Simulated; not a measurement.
# BiNaF6, r2SCANh: a self-consistent calculation at fixed positions

Program: an electronic-structure code (development build), plane waves with its own PAW datasets. The cell is strained, with displaced atoms. It was generated, and needn't be a real material.

## Input

Lengths are in Å, energies in eV and positions fractional. Keys for the starting density, mixing and convergence are left out.

```yaml
crystal:
  lattice:
    - [5.219633, 0.122026, 0.061363]
    - [-2.504139, 4.800312, -0.036463]
    - [-0.013743, -3.24705, 5.270629]
  atoms:
    - { symbol: Bi, position: [0.015816, 0.067034, 0.026382] }
    - { symbol: Na, position: [0.524224, 0.944803, 0.466321] }
    - { symbol: F, position: [0.414907, 0.198224, 0.228219] }
    - { symbol: F, position: [0.025122, 0.385988, 0.240387] }
    - { symbol: F, position: [0.786751, 0.81009, 0.253984] }
    - { symbol: F, position: [0.580554, 0.725164, 0.761288] }
    - { symbol: F, position: [0.008552, 0.557824, 0.757696] }
    - { symbol: F, position: [0.216421, 0.232113, 0.7905] }
kpoints:
  mp_grid: { grid: [2, 3, 2], shift: [0, 0, 0] }
magnetization:
  spin_polarized: false
scf:
  occupations: { method: fermi_dirac, width: 0.0538 }
hamiltonian:
  pseudopotentials: { kind: paw }
  xc: r2scanh
basis:
  ecutwfc: 500
```

## Result

The hybrid ran on the mesh above. Its free energy and density were then corrected to a 4×4×4 mesh, by adding the change that an r2SCAN run showed between the two meshes.

- Free energy: -18750.6629 eV per cell, -2343.8329 eV per atom (its zero depends on the PAW datasets)
- Valence electrons: 66
- k-points at the start of the run: 8
- Spin: not polarised

Electrons near each atom are the smooth valence density's integral over a sphere (radii in Å: Bi 1.40, Na 1.40, F 0.96). The spheres may overlap, only waves up to 11 Å⁻¹ are summed, and the values aren't ionic charges.

| Atom | Electrons |
|---|---|
| Bi 1 | 13.89 |
| Na 2 | 8.28 |
| F 3 | 6.69 |
| F 4 | 7.12 |
| F 5 | 6.67 |
| F 6 | 6.63 |
| F 7 | 6.58 |
| F 8 | 6.65 |

Long-wave Fourier components of the smooth valence density, as the integral over the cell of the density times exp(-iG·r), in electrons:

| h k l | d, Å | Re | Im |
|---|---|---|---|
| 0 0 1 | 5.266 | 7.09 | -3.53 |
| 0 1 -1 | 4.647 | 9.12 | 0.07 |
| 1 0 0 | 4.514 | 7.30 | -1.31 |
| 1 -1 0 | 4.313 | 10.9 | 9.87 |
| 0 1 0 | 4.132 | 9.51 | -3.34 |
| 1 0 -1 | 3.996 | 11.1 | -3.89 |
| 1 -1 1 | 3.953 | 13.9 | -0.47 |
| 0 1 -2 | 3.069 | 20.8 | -0.15 |
| 1 0 1 | 3.048 | 18.7 | -3.60 |
| 1 -1 -1 | 2.941 | 16.3 | -1.23 |
| 1 1 -1 | 2.808 | 2.81 | -4.43 |
| 1 -2 1 | 2.697 | -2.64 | 0.97 |
| 0 1 1 | 2.645 | -5.33 | -13.5 |
| 0 0 2 | 2.633 | -17.3 | 2.42 |

This state isn't known to be the ground state.
